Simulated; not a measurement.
# H2Br6F6Si2, a composed functional: a self-consistent calculation at fixed positions

Program: an electronic-structure code (development build), plane waves with its own PAW datasets. The cell is a slab in vacuum. It was generated, and needn't be a real material.

## Input

Lengths are in Å, energies in eV and positions fractional. Keys for the starting density, mixing and convergence are left out.

```yaml
crystal:
  lattice:
    - [16.201021, 0.0, 0.0]
    - [1.515445, -7.555652, 0.0]
    - [0.0, 0.0, 14.642802]
  atoms:
    - { symbol: H, position: [0.802924, 0.355534, 0.014359] }
    - { symbol: H, position: [0.421115, 0.655549, 0.082909] }
    - { symbol: Br, position: [0.060372, 0.343811, 0.119324] }
    - { symbol: Br, position: [0.427612, 0.080563, 0.114858] }
    - { symbol: Br, position: [0.585858, 0.745593, 0.191545] }
    - { symbol: Br, position: [0.208069, 0.998456, 0.194357] }
    - { symbol: F, position: [0.264821, 0.416861, 0.140855] }
    - { symbol: F, position: [0.384467, 0.657643, 0.168673] }
    - { symbol: Br, position: [0.668696, 0.208652, 0.145047] }
    - { symbol: Br, position: [0.984252, 0.880408, 0.16339] }
    - { symbol: Si, position: [0.710424, 0.186163, 0.016855] }
    - { symbol: Si, position: [0.499793, 0.829091, 0.08224] }
    - { symbol: F, position: [0.758026, 0.529359, 0.037827] }
    - { symbol: F, position: [0.353902, 0.715869, 0.014024] }
    - { symbol: F, position: [0.460769, 0.493251, 0.069092] }
    - { symbol: F, position: [0.850186, 0.312751, 0.082351] }
kpoints:
  mp_grid: { grid: [2, 3, 1], shift: [0.5, 0.0, 0.0] }
magnetization:
  spin_polarized: false
scf:
  occupations: { method: fermi_dirac, width: 0.0329 }
  lower_state_search: "off"
hamiltonian:
  pseudopotentials: { kind: paw }
  xc: { exchange: r2scan, correlation: pbesol }
basis:
  ecutwfc: 500
```

## Result

- Free energy: -22955.8148 eV per cell, -1434.7384 eV per atom (its zero depends on the PAW datasets)
- Energy extrapolated to zero smearing: -22955.7284 eV per cell
- Valence electrons: 94
- k-points at the start of the run: 3
- Spin: not polarised

Electrons near each atom are the smooth valence density's integral over a sphere (radii in Å: H 0.66, Br 1.40, F 0.96, Si 1.40). The spheres may overlap, only waves up to 11 Å⁻¹ are summed, and the values aren't ionic charges.

| Atom | Electrons |
|---|---|
| H 1 | 0.57 |
| H 2 | 0.59 |
| Br 3 | 5.65 |
| Br 4 | 6.12 |
| Br 5 | 6.16 |
| Br 6 | 5.65 |
| F 7 | 6.43 |
| F 8 | 6.57 |
| Br 9 | 6.25 |
| Br 10 | 5.74 |
| Si 11 | 3.11 |
| Si 12 | 3.33 |
| F 13 | 6.62 |
| F 14 | 6.54 |
| F 15 | 6.62 |
| F 16 | 6.64 |

Long-wave Fourier components of the smooth valence density, as its integral over the cell times exp(-iG·r), in electrons:

| h k l | d, Å | Re | Im |
|---|---|---|---|
| 1 0 0 | 15.885 | -17.7 | -4.60 |
| 0 0 1 | 14.643 | 64.9 | -55.6 |
| 1 0 1 | 10.766 | -20.7 | 9.00 |
| 1 0 -1 | 10.766 | -6.21 | -7.98 |
| 2 0 0 | 7.942 | -1.89 | 13.4 |
| 0 1 0 | 7.556 | -12.3 | 0.24 |
| 1 1 0 | 7.412 | 16.7 | -16.4 |
| 0 0 2 | 7.321 | 9.40 | -62.7 |
| 2 0 1 | 6.981 | -0.50 | 12.6 |
| 2 0 -1 | 6.981 | -4.99 | 17.2 |
| 0 1 1 | 6.715 | -13.7 | -0.55 |
| 0 1 -1 | 6.715 | -14.8 | -4.42 |
| 1 0 2 | 6.649 | -10.2 | 19.4 |
| 1 0 -2 | 6.649 | -0.03 | -0.68 |

This state isn't known to be the ground state.
